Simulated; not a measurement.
# Sn2P2Sr, PBE: a self-consistent calculation at fixed positions

Program: an electronic-structure code (development build), plane waves with its own PAW datasets. The cell is a known structure type with other elements put in, then strained and with its atoms displaced. It was generated, and needn't be a real material.

## Input

Lengths are in Å, energies in eV and positions fractional. Keys for the starting density, mixing and convergence are left out.

```yaml
crystal:
  lattice:
    - [2.123647, 3.502467, 0.030108]
    - [-2.001677, 3.432047, -0.131168]
    - [0.301127, -2.435157, 8.682766]
  atoms:
    - { symbol: Sn, position: [0.987374, 0.994342, 0.998949] }
    - { symbol: Sn, position: [0.620866, 0.565252, 0.762459] }
    - { symbol: P, position: [0.386113, 0.414371, 0.161129] }
    - { symbol: P, position: [0.213823, 0.212432, 0.57697] }
    - { symbol: Sr, position: [0.783602, 0.747832, 0.393187] }
kpoints:
  mp_grid: { grid: [5, 5, 2], shift: [0.0, 0.0, 0.5] }
magnetization:
  spin_polarized: false
scf:
  occupations: { method: gaussian, width: 0.0108 }
  lower_state_search: "off"
hamiltonian:
  pseudopotentials: { kind: paw }
  xc: pbe
basis:
  ecutwfc: 420
```

## Result

- Free energy: -17105.7770 eV per cell, -3421.1554 eV per atom (its zero depends on the PAW datasets)
- Energy extrapolated to zero smearing: -17105.7770 eV per cell
- Valence electrons: 48
- k-points at the start of the run: 25
- Spin: not polarised

Electrons near each atom are the smooth valence density's integral over a sphere (radii in Å: Sn 1.40, P 1.39, Sr 1.40). The spheres may overlap, only waves up to 11 Å⁻¹ are summed, and the values aren't ionic charges.

| Atom | Electrons |
|---|---|
| Sn 1 | 12.21 |
| Sn 2 | 12.15 |
| P 3 | 4.46 |
| P 4 | 4.52 |
| Sr 5 | 8.19 |

Long-wave Fourier components of the smooth valence density, as its integral over the cell times exp(-iG·r), in electrons:

| h k l | d, Å | Re | Im |
|---|---|---|---|
| 0 0 1 | 8.626 | 5.37 | 5.72 |
| 0 0 2 | 4.313 | 2.06 | 2.76 |
| 1 0 0 | 3.587 | 2.37 | 8.45 |
| 1 1 -1 | 3.448 | 4.39 | -3.57 |
| 0 1 -1 | 3.434 | 7.11 | 3.92 |
| 1 0 -1 | 3.417 | 9.38 | 3.72 |
| 0 1 0 | 3.414 | -0.78 | 5.84 |
| 1 1 0 | 3.321 | 5.79 | -5.00 |
| 1 0 1 | 3.216 | 2.89 | -6.76 |
| 1 1 -2 | 3.094 | 1.48 | 10.5 |
| 0 1 -2 | 3.006 | 23.8 | -2.45 |
| 0 1 1 | 2.966 | 6.00 | -7.72 |
| 1 0 -2 | 2.882 | 21.8 | -5.15 |
| 0 0 3 | 2.875 | 5.97 | -9.85 |

This state isn't known to be the ground state.
